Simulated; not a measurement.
# TiCoGe, r2SCAN: a self-consistent calculation at fixed positions

Program: an electronic-structure code (development build), plane waves with its own PAW datasets. The cell is a known structure type with other elements put in, then strained and with its atoms displaced. It was generated, and needn't be a real material.

## Input

Lengths are in Å, energies in eV and positions fractional. Keys for the starting density, mixing and convergence are left out.

```yaml
crystal:
  lattice:
    - [0.063399, 2.923079, 2.75913]
    - [3.069514, 0.083065, 2.739464]
    - [3.12989, 2.963789, 0.022689]
  atoms:
    - { symbol: Ti, position: [0.219526, 0.227113, 0.235739] }
    - { symbol: Co, position: [0.992837, 0.001799, 0.991674] }
    - { symbol: Ge, position: [0.496066, 0.533977, 0.473575] }
kpoints:
  mp_grid: { grid: [5, 6, 5], shift: [0.5, 0.0, 0.5] }
magnetization:
  spin_polarized: false
scf:
  occupations: { method: fermi_dirac }
  lower_state_search: "off"
hamiltonian:
  pseudopotentials: { kind: paw }
  xc: r2scan
basis:
  ecutwfc: 500
```

## Result

- Free energy: -11937.7943 eV per cell, -3979.2648 eV per atom (its zero depends on the PAW datasets)
- Energy extrapolated to zero smearing: -11937.7537 eV per cell
- Valence electrons: 43
- k-points at the start of the run: 76
- Spin: not polarised

Electrons near each atom are the smooth valence density's integral over a sphere (radii in Å: Ti 1.40, Co 1.39, Ge 1.40). The spheres may overlap, only waves up to 11 Å⁻¹ are summed, and the values aren't ionic charges.

| Atom | Electrons |
|---|---|
| Ti 1 | 11.28 |
| Co 2 | 16.63 |
| Ge 3 | 13.25 |

Long-wave Fourier components of the smooth valence density, as the integral over the cell of the density times exp(-iG·r), in electrons:

| h k l | d, Å | Re | Im |
|---|---|---|---|
| 1 1 1 | 3.403 | -0.35 | 8.63 |
| 0 0 1 | 3.365 | 3.84 | -8.90 |
| 1 0 0 | 3.313 | 4.48 | -7.32 |
| 0 1 0 | 3.280 | 4.37 | -5.65 |
| 0 1 1 | 3.066 | 15.3 | -1.70 |
| 1 0 1 | 2.900 | 14.8 | 1.02 |
| 1 1 0 | 2.738 | 14.6 | -3.58 |
| 1 1 2 | 2.152 | 22.3 | 5.09 |
| 1 -1 0 | 2.064 | 22.0 | 2.56 |
| 1 2 1 | 2.043 | 21.1 | 1.64 |
| 1 0 -1 | 2.042 | 22.0 | -0.59 |
| 2 1 1 | 2.006 | 20.8 | 4.08 |
| 0 1 -1 | 1.976 | 20.9 | -3.02 |
| 1 2 2 | 1.843 | 4.61 | -1.74 |

This state isn't known to be the ground state. Spin polarisation was switched off, and a magnetic state may lie much lower.
